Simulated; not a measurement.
# LaSiAl2Ru2, PBE: a self-consistent calculation at fixed positions

Program: an electronic-structure code (development build), plane waves with its own PAW datasets. The cell is a known structure type with other elements put in, then strained and with its atoms displaced. It was generated, and needn't be a real material.

## Input

Lengths are in Å, energies in eV and positions fractional. Keys for the starting density, mixing and convergence are left out.

```yaml
crystal:
  lattice:
    - [4.491662, -0.097596, 0.017474]
    - [-0.097596, 4.371301, 0.028345]
    - [0.023495, 0.038112, 5.956419]
  atoms:
    - { symbol: La, position: [0.00722, 0.995579, 0.507536] }
    - { symbol: Si, position: [0.004506, 0.974496, 0.985432] }
    - { symbol: Al, position: [0.488258, 0.473929, 0.251304] }
    - { symbol: Al, position: [0.515461, 0.509368, 0.743542] }
    - { symbol: Ru, position: [0.006822, 0.52211, 0.011677] }
    - { symbol: Ru, position: [0.516096, 0.019986, 0.001352] }
kpoints:
  mp_grid: { grid: [4, 4, 3], shift: [0.0, 0.5, 0.0] }
magnetization:
  spin_polarized: false
scf:
  occupations: { method: methfessel_paxton, width: 0.0506 }
  lower_state_search: "off"
hamiltonian:
  pseudopotentials: { kind: paw }
  xc: pbe
basis:
  ecutwfc: 420
```

## Result

- Free energy: -19720.2581 eV per cell, -3286.7097 eV per atom (its zero depends on the PAW datasets)
- Energy extrapolated to zero smearing: -19720.2582 eV per cell
- Valence electrons: 53
- k-points at the start of the run: 24
- Spin: not polarised

Electrons near each atom are the smooth valence density's integral over a sphere (radii in Å: La 1.40, Si 1.40, Al 1.40, Ru 1.40). The spheres may overlap, only waves up to 11 Å⁻¹ are summed, and the values aren't ionic charges.

| Atom | Electrons |
|---|---|
| La 1 | 8.18 |
| Si 2 | 4.82 |
| Al 3 | 2.13 |
| Al 4 | 2.05 |
| Ru 5 | 15.52 |
| Ru 6 | 15.40 |

Long-wave Fourier components of the smooth valence density, as its integral over the cell times exp(-iG·r), in electrons:

| h k l | d, Å | Re | Im |
|---|---|---|---|
| 0 0 1 | 5.956 | 22.5 | -0.49 |
| 1 0 0 | 4.488 | 6.13 | 0.41 |
| 0 1 0 | 4.368 | 5.92 | 0.58 |
| 1 0 1 | 3.599 | -3.67 | 0.53 |
| 1 0 -1 | 3.570 | -3.27 | 1.16 |
| 0 1 1 | 3.545 | -3.54 | 1.40 |
| 0 1 -1 | 3.500 | -3.22 | -0.81 |
| 1 -1 0 | 3.202 | -13.7 | -1.97 |
| 1 1 0 | 3.063 | -13.1 | 4.27 |
| 0 0 2 | 2.978 | 22.9 | -1.77 |
| 1 -1 -1 | 2.824 | -20.8 | -2.08 |
| 1 -1 1 | 2.816 | -20.8 | -0.10 |
| 1 1 1 | 2.741 | -19.6 | 4.81 |
| 1 1 -1 | 2.708 | -19.8 | 2.88 |

This state isn't known to be the ground state.
